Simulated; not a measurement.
# Sm6Ge10, a composed functional: a self-consistent calculation at fixed positions

Program: an electronic-structure code (development build), plane waves with its own PAW datasets. The cell matches entry 4332826 of the Crystallography Open Database, at 1.018 times its volume per atom.

## Input

Lengths are in Å, energies in eV and positions fractional. Keys for the starting density, mixing and convergence are left out.

```yaml
crystal:
  lattice:
    - [0.0, 8.79050774, 6.97913801]
    - [2.93156089, 0.0, 6.97913801]
    - [2.93156089, 8.79050774, 0.0]
  atoms:
    - { symbol: Sm, position: [0.99999, 0.99999, 1.0e-05] }
    - { symbol: Sm, position: [0.24999, 0.24999, 0.25001] }
    - { symbol: Sm, position: [0.58069, 0.93197, 0.58269] }
    - { symbol: Sm, position: [0.93197, 0.58069, 0.90465] }
    - { symbol: Sm, position: [0.34535, 0.66731, 0.31803] }
    - { symbol: Sm, position: [0.66731, 0.34535, 0.66931] }
    - { symbol: Ge, position: [0.44614, 0.44614, 0.55386] }
    - { symbol: Ge, position: [0.69614, 0.69614, 0.80386] }
    - { symbol: Ge, position: [0.93212, 0.3828, 0.20716] }
    - { symbol: Ge, position: [0.3828, 0.93212, 0.47792] }
    - { symbol: Ge, position: [0.77208, 0.04284, 0.8672] }
    - { symbol: Ge, position: [0.04284, 0.77208, 0.31788] }
    - { symbol: Ge, position: [0.18318, 0.49046, 0.99092] }
    - { symbol: Ge, position: [0.49046, 0.18318, 0.33544] }
    - { symbol: Ge, position: [0.91456, 0.25908, 0.75954] }
    - { symbol: Ge, position: [0.25908, 0.91456, 0.06682] }
kpoints:
  mp_grid: { grid: [4, 4, 4], shift: [0.5, 0.0, 0.5] }
magnetization:
  spin_polarized: false
scf:
  occupations: { method: fermi_dirac, width: 0.0158 }
  lower_state_search: "off"
hamiltonian:
  pseudopotentials: { kind: paw }
  xc: { exchange: { slater: 0.52, b88: 0.48 }, correlation: vwn5 }
basis:
  ecutwfc: 420
```

## Result

- Free energy: -91888.1531 eV per cell, -5743.0096 eV per atom (its zero depends on the PAW datasets)
- Energy extrapolated to zero smearing: -91888.0675 eV per cell
- Valence electrons: 236
- k-points at the start of the run: 15
- Spin: not polarised

Electrons near each atom are the smooth valence density's integral over a sphere (radii in Å: Sm 1.40, Ge 1.40). The spheres may overlap, only waves up to 11 Å⁻¹ are summed, and the values aren't ionic charges.

| Atom | Electrons |
|---|---|
| Sm 1 | 13.76 |
| Sm 2 | 13.76 |
| Sm 3 | 13.79 |
| Sm 4 | 13.79 |
| Sm 5 | 13.79 |
| Sm 6 | 13.79 |
| Ge 7 | 12.99 |
| Ge 8 | 12.99 |
| Ge 9 | 13.01 |
| Ge 10 | 13.01 |
| Ge 11 | 13.01 |
| Ge 12 | 13.01 |
| Ge 13 | 13.11 |
| Ge 14 | 13.11 |
| Ge 15 | 13.11 |
| Ge 16 | 13.11 |

Long-wave Fourier components of the smooth valence density, as its integral over the cell times exp(-iG·r), in electrons:

| h k l | d, Å | Re | Im |
|---|---|---|---|
| 0 1 -1 | 5.466 | -4.58 | 8.57 |
| 2 1 1 | 5.466 | -4.58 | 8.57 |
| 0 0 1 | 5.167 | 5.32 | -2.23 |
| 0 1 0 | 5.167 | 2.23 | -5.32 |
| 1 0 0 | 5.167 | 2.23 | -5.32 |
| 1 1 1 | 5.167 | 5.32 | 2.23 |
| 2 0 2 | 4.395 | -10.2 | 0.00 |
| 1 0 2 | 3.973 | -17.9 | -11.8 |
| 2 0 1 | 3.973 | -11.8 | -17.9 |
| 1 -1 1 | 3.973 | -11.8 | 17.9 |
| 2 1 2 | 3.973 | -17.9 | 11.8 |
| 1 1 -1 | 3.569 | -9.84 | -7.59 |
| 2 1 0 | 3.569 | 7.59 | -9.84 |
| 1 2 0 | 3.569 | 7.59 | -9.84 |

This state isn't known to be the ground state.
